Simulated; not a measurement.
# Re4, PBE: a self-consistent calculation at fixed positions

Program: an electronic-structure code (development build), plane waves with its own PAW datasets. The cell is a known structure type with other elements put in, at an estimated volume. It was generated, and needn't be a real material.

## Input

Lengths are in Å, energies in eV and positions fractional. Keys for the starting density, mixing and convergence are left out.

```yaml
crystal:
  lattice:
    - [2.787315, 0.0, 0.0]
    - [-1.393658, 2.413887, 0.0]
    - [0.0, 0.0, 8.982707]
  atoms:
    - { symbol: Re, position: [0.0, 0.0, 0.0] }
    - { symbol: Re, position: [0.0, 0.0, 0.5] }
    - { symbol: Re, position: [0.33333, 0.66667, 0.75] }
    - { symbol: Re, position: [0.66666, 0.33333, 0.25] }
kpoints:
  mp_grid: { grid: [7, 7, 2], shift: [0.0, 0.0, 0.0] }
magnetization:
  spin_polarized: false
scf:
  occupations: { method: fermi_dirac }
  lower_state_search: "off"
hamiltonian:
  pseudopotentials: { kind: paw }
  xc: pbe
basis:
  ecutwfc: 420
```

## Result

- Free energy: -43472.3675 eV per cell, -10868.0919 eV per atom (its zero depends on the PAW datasets)
- Energy extrapolated to zero smearing: -43472.3085 eV per cell
- Valence electrons: 60
- k-points at the start of the run: 16
- Spin: not polarised

Electrons near each atom are the smooth valence density's integral over a sphere (radii in Å: Re 1.40). The spheres may overlap, only waves up to 11 Å⁻¹ are summed, and the values aren't ionic charges.

| Atom | Electrons |
|---|---|
| Re 1 | 13.89 |
| Re 2 | 13.89 |
| Re 3 | 13.88 |
| Re 4 | 13.88 |

Long-wave Fourier components of the smooth valence density, as its integral over the cell times exp(-iG·r), in electrons:

| h k l | d, Å | Re | Im |
|---|---|---|---|
| 0 1 0 | 2.414 | 6.22 | 0.00 |
| 1 0 0 | 2.414 | 6.22 | 0.00 |
| 1 -1 0 | 2.414 | 6.22 | 0.00 |
| 0 1 1 | 2.331 | -10.2 | 0.00 |
| 0 1 -1 | 2.331 | 10.2 | 0.00 |
| 1 0 1 | 2.331 | 10.2 | 0.00 |
| 1 0 -1 | 2.331 | -10.2 | 0.00 |
| 1 -1 1 | 2.331 | -10.2 | 0.00 |
| 1 -1 -1 | 2.331 | 10.2 | 0.00 |
| 0 0 4 | 2.246 | 22.1 | 0.00 |
| 0 1 2 | 2.126 | 15.1 | 0.00 |
| 0 1 -2 | 2.126 | 15.1 | 0.00 |
| 1 0 2 | 2.126 | 15.1 | 0.00 |
| 1 0 -2 | 2.126 | 15.1 | 0.00 |

This state isn't known to be the ground state.
